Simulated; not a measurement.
# N3H8MnCl2, PBE: a self-consistent calculation at fixed positions

Program: an electronic-structure code (development build), plane waves with its own PAW datasets. The cell is a crystal's, with a point defect. It was generated, and needn't be a real material.

## Input

Lengths are in Å, energies in eV and positions fractional. Keys for the starting density, mixing and convergence are left out.

```yaml
crystal:
  lattice:
    - [4.585766, 4.150912, -0.048879]
    - [4.51304, -4.068471, 0.092346]
    - [1.129035, 0.083295, -4.183308]
  atoms:
    - { symbol: "N", position: [0.235662, 0.848184, 0.610654] }
    - { symbol: "N", position: [0.748811, 0.159515, 0.376954] }
    - { symbol: "N", position: [0.858743, 0.251858, 0.604791] }
    - { symbol: H, position: [0.339965, 0.983835, 0.501732] }
    - { symbol: H, position: [0.009554, 0.668208, 0.498101] }
    - { symbol: H, position: [0.678506, 0.995061, 0.522337] }
    - { symbol: H, position: [0.983354, 0.316778, 0.474946] }
    - { symbol: Mn, position: [0.99909, 0.014655, 0.001301] }
    - { symbol: Cl, position: [0.295412, 0.276587, 0.002095] }
    - { symbol: Cl, position: [0.733445, 0.711662, 0.010266] }
    - { symbol: H, position: [0.365288, 0.736452, 0.706383] }
    - { symbol: H, position: [0.266048, 0.634409, 0.279099] }
    - { symbol: H, position: [0.635934, 0.258495, 0.301163] }
    - { symbol: H, position: [0.721285, 0.363697, 0.718279] }
kpoints:
  mp_grid: { grid: [3, 3, 4], shift: [0.5, 0.0, 0.5] }
magnetization:
  spin_polarized: false
scf:
  occupations: { method: fermi_dirac }
  lower_state_search: "off"
hamiltonian:
  pseudopotentials: { kind: paw }
  xc: pbe
basis:
  ecutwfc: 420
```

## Result

- Free energy: -7332.9893 eV per cell, -523.7850 eV per atom (its zero depends on the PAW datasets)
- Energy extrapolated to zero smearing: -7332.8459 eV per cell
- Valence electrons: 52
- k-points at the start of the run: 18
- Spin: not polarised

Electrons near each atom are the smooth valence density's integral over a sphere (radii in Å: N 1.02, H 0.66, Mn 1.40, Cl 1.28). The spheres may overlap, only waves up to 11 Å⁻¹ are summed, and the values aren't ionic charges.

| Atom | Electrons |
|---|---|
| N 1 | 4.95 |
| N 2 | 5.32 |
| N 3 | 5.35 |
| H 4 | 0.86 |
| H 5 | 0.42 |
| H 6 | 0.73 |
| H 7 | 1.13 |
| Mn 8 | 13.98 |
| Cl 9 | 6.15 |
| Cl 10 | 6.13 |
| H 11 | 0.82 |
| H 12 | 0.41 |
| H 13 | 1.09 |
| H 14 | 0.79 |

Long-wave Fourier components of the smooth valence density, as its integral over the cell times exp(-iG·r), in electrons:

| h k l | d, Å | Re | Im |
|---|---|---|---|
| 1 0 0 | 6.029 | 13.9 | 3.68 |
| 0 1 0 | 5.979 | 15.6 | -5.72 |
| 1 1 0 | 4.398 | 14.2 | -2.99 |
| 0 0 1 | 4.187 | 9.28 | 1.84 |
| 1 -1 0 | 4.107 | 8.50 | 2.04 |
| 1 0 1 | 3.816 | 10.6 | -0.39 |
| 0 1 1 | 3.697 | 3.91 | 1.81 |
| 1 1 1 | 3.514 | 2.18 | 3.34 |
| 0 1 -1 | 3.213 | 7.72 | 1.35 |
| 1 0 -1 | 3.155 | 3.92 | -3.09 |
| 2 0 0 | 3.014 | -4.26 | 4.05 |
| 0 2 0 | 2.989 | -2.94 | -2.19 |
| 1 -1 1 | 2.984 | 26.1 | -2.55 |
| 1 -1 -1 | 2.882 | 22.4 | 0.47 |

This state isn't known to be the ground state.
